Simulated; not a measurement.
# Pb2YIO4, a composed functional: a self-consistent calculation at fixed positions

Program: an electronic-structure code (development build), plane waves with its own PAW datasets. The cell is a known structure type with other elements put in, at an estimated volume. It was generated, and needn't be a real material.

## Input

Lengths are in Å, energies in eV and positions fractional. Keys for the starting density, mixing and convergence are left out.

```yaml
crystal:
  lattice:
    - [3.878055, 0.0, 0.0]
    - [0.0, 3.878055, 0.0]
    - [0.0, 0.0, 9.413069]
  atoms:
    - { symbol: Pb, position: [0.5, 0.5, 0.7374] }
    - { symbol: Pb, position: [0.5, 0.5, 0.2626] }
    - { symbol: "Y", position: [0.0, 0.0, 0.0] }
    - { symbol: I, position: [0.0, 0.0, 0.5] }
    - { symbol: O, position: [0.5, 0.0, 0.852] }
    - { symbol: O, position: [0.0, 0.5, 0.852] }
    - { symbol: O, position: [0.5, 0.0, 0.148] }
    - { symbol: O, position: [0.0, 0.5, 0.148] }
kpoints:
  mp_grid: { grid: [3, 3, 1], shift: [0, 0, 0] }
magnetization:
  spin_polarized: false
scf:
  occupations: { method: fermi_dirac, width: 0.1262 }
hamiltonian:
  pseudopotentials: { kind: paw }
  xc: { preset: r2scan0, exx: 0.374 }
basis:
  ecutwfc: 500
```

## Result

The hybrid ran on the mesh above. Its free energy and density were then corrected to a 5×5×2 mesh, by adding the change that an r2SCAN run showed between the two meshes.

- Free energy: -37496.0853 eV per cell, -4687.0107 eV per atom (its zero depends on the PAW datasets)
- Valence electrons: 80
- k-points at the start of the run: 3
- Spin: not polarised

Electrons near each atom are the smooth valence density's integral over a sphere (radii in Å: Pb 1.40, Y 1.40, I 1.40, O 0.95). The spheres may overlap, only waves up to 11 Å⁻¹ are summed, and the values aren't ionic charges.

| Atom | Electrons |
|---|---|
| Pb 1 | 11.96 |
| Pb 2 | 11.96 |
| Y 3 | 8.80 |
| I 4 | 15.07 |
| O 5 | 5.73 |
| O 6 | 5.73 |
| O 7 | 5.73 |
| O 8 | 5.73 |

Long-wave Fourier components of the smooth valence density, as its integral over the cell times exp(-iG·r), in electrons:

| h k l | d, Å | Re | Im |
|---|---|---|---|
| 0 0 1 | 9.413 | 5.98 | 0.00 |
| 0 0 2 | 4.707 | -5.62 | 0.00 |
| 0 1 0 | 3.878 | 0.48 | 0.00 |
| 1 0 0 | 3.878 | 0.48 | 0.00 |
| 0 1 1 | 3.586 | -3.80 | 0.00 |
| 0 1 -1 | 3.586 | -3.80 | 0.00 |
| 1 0 1 | 3.586 | -3.80 | 0.00 |
| 1 0 -1 | 3.586 | -3.80 | 0.00 |
| 0 0 3 | 3.138 | -18.9 | 0.00 |
| 0 1 2 | 2.993 | 30.0 | 0.00 |
| 0 1 -2 | 2.993 | 30.0 | 0.00 |
| 1 0 2 | 2.993 | 30.0 | 0.00 |
| 1 0 -2 | 2.993 | 30.0 | 0.00 |
| 1 1 0 | 2.742 | 10.4 | 0.00 |

This state isn't known to be the ground state.
